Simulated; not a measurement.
# Sc2Ge2Au2, PBE with spin-orbit coupling: a self-consistent calculation at fixed positions

Program: an electronic-structure code (development build), plane waves with its own PAW datasets. The cell is strained, with displaced atoms. It was generated, and needn't be a real material.

## Input

Lengths are in Å, energies in eV and positions fractional. Keys for the starting density, mixing and convergence are left out.

```yaml
crystal:
  lattice:
    - [2.225018, 3.943571, -0.012857]
    - [-2.088712, 3.864874, 0.054511]
    - [-0.107049, 0.038215, 6.728996]
  atoms:
    - { symbol: Sc, position: [0.982135, 0.009197, 0.006849] }
    - { symbol: Sc, position: [0.012564, 0.005741, 0.481043] }
    - { symbol: Ge, position: [0.32981, 0.321596, 0.350369] }
    - { symbol: Ge, position: [0.673969, 0.644162, 0.814231] }
    - { symbol: Au, position: [0.324165, 0.304149, 0.682995] }
    - { symbol: Au, position: [0.667112, 0.640481, 0.172755] }
kpoints:
  mp_grid: { grid: [5, 5, 3], shift: [0.0, 0.0, 0.0] }
magnetization:
  noncollinear: true
  spin_orbit: true
scf:
  occupations: { method: fermi_dirac, width: 0.0122 }
hamiltonian:
  pseudopotentials: { kind: paw_fr }
  xc: pbe
basis:
  ecutwfc: 420
```

## Result

- Free energy: -39238.4157 eV per cell, -6539.7360 eV per atom (its zero depends on the PAW datasets)
- Energy extrapolated to zero smearing: -39238.4151 eV per cell
- Valence electrons: 88
- k-points at the start of the run: 38
- Spin: spinor wavefunctions, with every site's spin moment under 0.01 μB

Electrons near each atom are the smooth valence density's integral over a sphere (radii in Å: Sc 1.40, Ge 1.40, Au 1.40). The spheres may overlap, only waves up to 11 Å⁻¹ are summed, and the values aren't ionic charges.

| Atom | Electrons |
|---|---|
| Sc 1 | 9.56 |
| Sc 2 | 9.62 |
| Ge 3 | 13.37 |
| Ge 4 | 13.20 |
| Au 5 | 18.16 |
| Au 6 | 18.04 |

Long-wave Fourier components of the smooth valence density, as the integral over the cell of the density times exp(-iG·r), in electrons:

| h k l | d, Å | Re | Im |
|---|---|---|---|
| 0 0 1 | 6.726 | -1.47 | 0.35 |
| 1 1 0 | 3.902 | -10.5 | -4.56 |
| 1 0 0 | 3.832 | -8.47 | 0.01 |
| 0 1 0 | 3.717 | -9.87 | -4.30 |
| 1 1 1 | 3.393 | -0.30 | -21.3 |
| 0 0 2 | 3.363 | -12.4 | -1.88 |
| 1 0 -1 | 3.362 | -4.09 | 21.3 |
| 1 1 -1 | 3.358 | 7.15 | -12.6 |
| 0 1 1 | 3.300 | 2.77 | 17.8 |
| 1 0 1 | 3.298 | 4.82 | 18.8 |
| 0 1 -1 | 3.208 | -6.30 | 17.6 |
| 1 1 2 | 2.563 | 18.1 | 4.88 |
| 1 0 -2 | 2.556 | 18.1 | -3.12 |
| 0 1 2 | 2.536 | 23.0 | -0.08 |

This state isn't known to be the ground state.
